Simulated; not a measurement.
# Lu8Pt4, a composed functional: a self-consistent calculation at fixed positions

Program: an electronic-structure code (development build), plane waves with its own PAW datasets. The cell is a known structure type with other elements put in, then strained and with its atoms displaced. It was generated, and needn't be a real material.

## Input

Lengths are in Å, energies in eV and positions fractional. Keys for the starting density, mixing and convergence are left out.

```yaml
crystal:
  lattice:
    - [6.887198, -0.009778, 0.200857]
    - [-0.006538, 4.844128, -0.028594]
    - [0.247411, -0.052678, 8.31101]
  atoms:
    - { symbol: Lu, position: [0.992931, 0.27504, 0.678517] }
    - { symbol: Lu, position: [0.514336, 0.743325, 0.172814] }
    - { symbol: Lu, position: [0.482437, 0.24816, 0.835288] }
    - { symbol: Lu, position: [0.022584, 0.745719, 0.332644] }
    - { symbol: Pt, position: [0.243534, 0.240323, 0.104019] }
    - { symbol: Pt, position: [0.249496, 0.772657, 0.598827] }
    - { symbol: Pt, position: [0.748669, 0.254604, 0.404815] }
    - { symbol: Pt, position: [0.743787, 0.753723, 0.908964] }
    - { symbol: Lu, position: [0.855607, 0.256742, 0.083713] }
    - { symbol: Lu, position: [0.645325, 0.753881, 0.563634] }
    - { symbol: Lu, position: [0.357164, 0.249966, 0.415115] }
    - { symbol: Lu, position: [0.140349, 0.763704, 0.911745] }
kpoints:
  mp_grid: { grid: [3, 4, 2], shift: [0.5, 0.0, 0.5] }
magnetization:
  spin_polarized: false
scf:
  occupations: { method: fermi_dirac }
  lower_state_search: "off"
hamiltonian:
  pseudopotentials: { kind: paw }
  xc: { exchange: rpbe, correlation: pbe }
basis:
  ecutwfc: 420
```

## Result

- Free energy: -168115.9213 eV per cell, -14009.6601 eV per atom (its zero depends on the PAW datasets)
- Energy extrapolated to zero smearing: -168115.7484 eV per cell
- Valence electrons: 272
- k-points at the start of the run: 12
- Spin: not polarised

Electrons near each atom are the smooth valence density's integral over a sphere (radii in Å: Lu 1.40, Pt 1.40). The spheres may overlap, only waves up to 11 Å⁻¹ are summed, and the values aren't ionic charges.

| Atom | Electrons |
|---|---|
| Lu 1 | 22.83 |
| Lu 2 | 22.90 |
| Lu 3 | 22.85 |
| Lu 4 | 22.85 |
| Pt 5 | 17.11 |
| Pt 6 | 17.12 |
| Pt 7 | 17.10 |
| Pt 8 | 17.07 |
| Lu 9 | 23.03 |
| Lu 10 | 23.01 |
| Lu 11 | 23.06 |
| Lu 12 | 23.05 |

Long-wave Fourier components of the smooth valence density, as its integral over the cell times exp(-iG·r), in electrons:

| h k l | d, Å | Re | Im |
|---|---|---|---|
| 0 0 1 | 8.300 | -0.57 | -2.86 |
| 1 0 0 | 6.878 | 0.29 | -2.10 |
| 1 0 1 | 5.456 | 8.49 | 3.82 |
| 1 0 -1 | 5.149 | 3.79 | -2.48 |
| 0 1 0 | 4.844 | -0.14 | 0.05 |
| 0 1 -1 | 4.206 | 1.33 | -3.99 |
| 0 1 1 | 4.162 | 1.35 | -1.70 |
| 0 0 2 | 4.150 | 17.8 | 5.41 |
| 1 -1 0 | 3.965 | -1.98 | -4.28 |
| 1 1 0 | 3.956 | -3.43 | -4.84 |
| 1 0 2 | 3.650 | 4.00 | 5.49 |
| 1 -1 1 | 3.640 | -2.40 | -3.34 |
| 1 1 1 | 3.605 | 8.60 | -2.70 |
| 1 1 -1 | 3.538 | 10.4 | 0.14 |

This state isn't known to be the ground state.
